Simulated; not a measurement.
# Mn4O8H4, PBE: a self-consistent calculation at fixed positions

Program: an electronic-structure code (development build), plane waves with its own PAW datasets. The cell is strained, with displaced atoms. It was generated, and needn't be a real material.

## Input

Lengths are in Å, energies in eV and positions fractional. Keys for the starting density, mixing and convergence are left out.

```yaml
crystal:
  lattice:
    - [10.946343, -0.002074, -0.099994]
    - [-0.000558, 2.916873, -0.007634]
    - [-0.04269, -0.012109, 4.770993]
  atoms:
    - { symbol: Mn, position: [0.140609, 0.254948, 0.947086] }
    - { symbol: Mn, position: [0.360901, 0.771011, 0.443006] }
    - { symbol: Mn, position: [0.641764, 0.254633, 0.555844] }
    - { symbol: Mn, position: [0.863519, 0.741138, 0.050713] }
    - { symbol: O, position: [0.816603, 0.251805, 0.304391] }
    - { symbol: O, position: [0.691829, 0.764869, 0.807081] }
    - { symbol: O, position: [0.312349, 0.25826, 0.20408] }
    - { symbol: O, position: [0.187736, 0.737605, 0.700751] }
    - { symbol: O, position: [0.928335, 0.241713, 0.805674] }
    - { symbol: O, position: [0.573225, 0.761957, 0.310001] }
    - { symbol: O, position: [0.431312, 0.228648, 0.687404] }
    - { symbol: O, position: [0.075385, 0.76039, 0.191878] }
    - { symbol: H, position: [0.896723, 0.254284, 0.611184] }
    - { symbol: H, position: [0.60881, 0.752475, 0.101813] }
    - { symbol: H, position: [0.393547, 0.242668, 0.884219] }
    - { symbol: H, position: [0.105954, 0.738343, 0.394666] }
kpoints:
  mp_grid: { grid: [2, 6, 4], shift: [0.5, 0.5, 0.5] }
magnetization:
  spin_polarized: false
scf:
  occupations: { method: fermi_dirac, width: 0.0575 }
  lower_state_search: "off"
hamiltonian:
  pseudopotentials: { kind: paw }
  xc: pbe
basis:
  ecutwfc: 420
```

## Result

- Free energy: -20194.0326 eV per cell, -1262.1270 eV per atom (its zero depends on the PAW datasets)
- Energy extrapolated to zero smearing: -20193.8870 eV per cell
- Valence electrons: 112
- k-points at the start of the run: 24
- Spin: not polarised

Electrons near each atom are the smooth valence density's integral over a sphere (radii in Å: Mn 1.40, O 0.95, H 0.66). The spheres may overlap, only waves up to 11 Å⁻¹ are summed, and the values aren't ionic charges.

| Atom | Electrons |
|---|---|
| Mn 1 | 14.82 |
| Mn 2 | 14.91 |
| Mn 3 | 14.76 |
| Mn 4 | 14.77 |
| O 5 | 5.58 |
| O 6 | 5.59 |
| O 7 | 5.61 |
| O 8 | 5.59 |
| O 9 | 5.83 |
| O 10 | 5.75 |
| O 11 | 5.80 |
| O 12 | 5.80 |
| H 13 | 1.01 |
| H 14 | 0.82 |
| H 15 | 0.89 |
| H 16 | 0.93 |

Long-wave Fourier components of the smooth valence density, as its integral over the cell times exp(-iG·r), in electrons:

| h k l | d, Å | Re | Im |
|---|---|---|---|
| 1 0 0 | 10.945 | 0.49 | -0.06 |
| 2 0 0 | 5.473 | -10.9 | 0.25 |
| 0 0 1 | 4.770 | -0.06 | 0.08 |
| 1 0 -1 | 4.402 | 33.0 | -0.35 |
| 1 0 1 | 4.344 | 31.2 | 0.09 |
| 3 0 0 | 3.648 | -0.31 | 0.32 |
| 2 0 -1 | 3.629 | -12.0 | -0.14 |
| 2 0 1 | 3.564 | 12.0 | -0.57 |
| 3 0 -1 | 2.924 | -26.5 | 1.17 |
| 0 1 0 | 2.917 | 1.37 | -0.11 |
| 3 0 1 | 2.873 | -25.6 | 0.35 |
| 1 -1 0 | 2.819 | -2.00 | -0.77 |
| 1 1 0 | 2.818 | -1.68 | -0.60 |
| 4 0 0 | 2.736 | -41.9 | 1.83 |

This state isn't known to be the ground state.
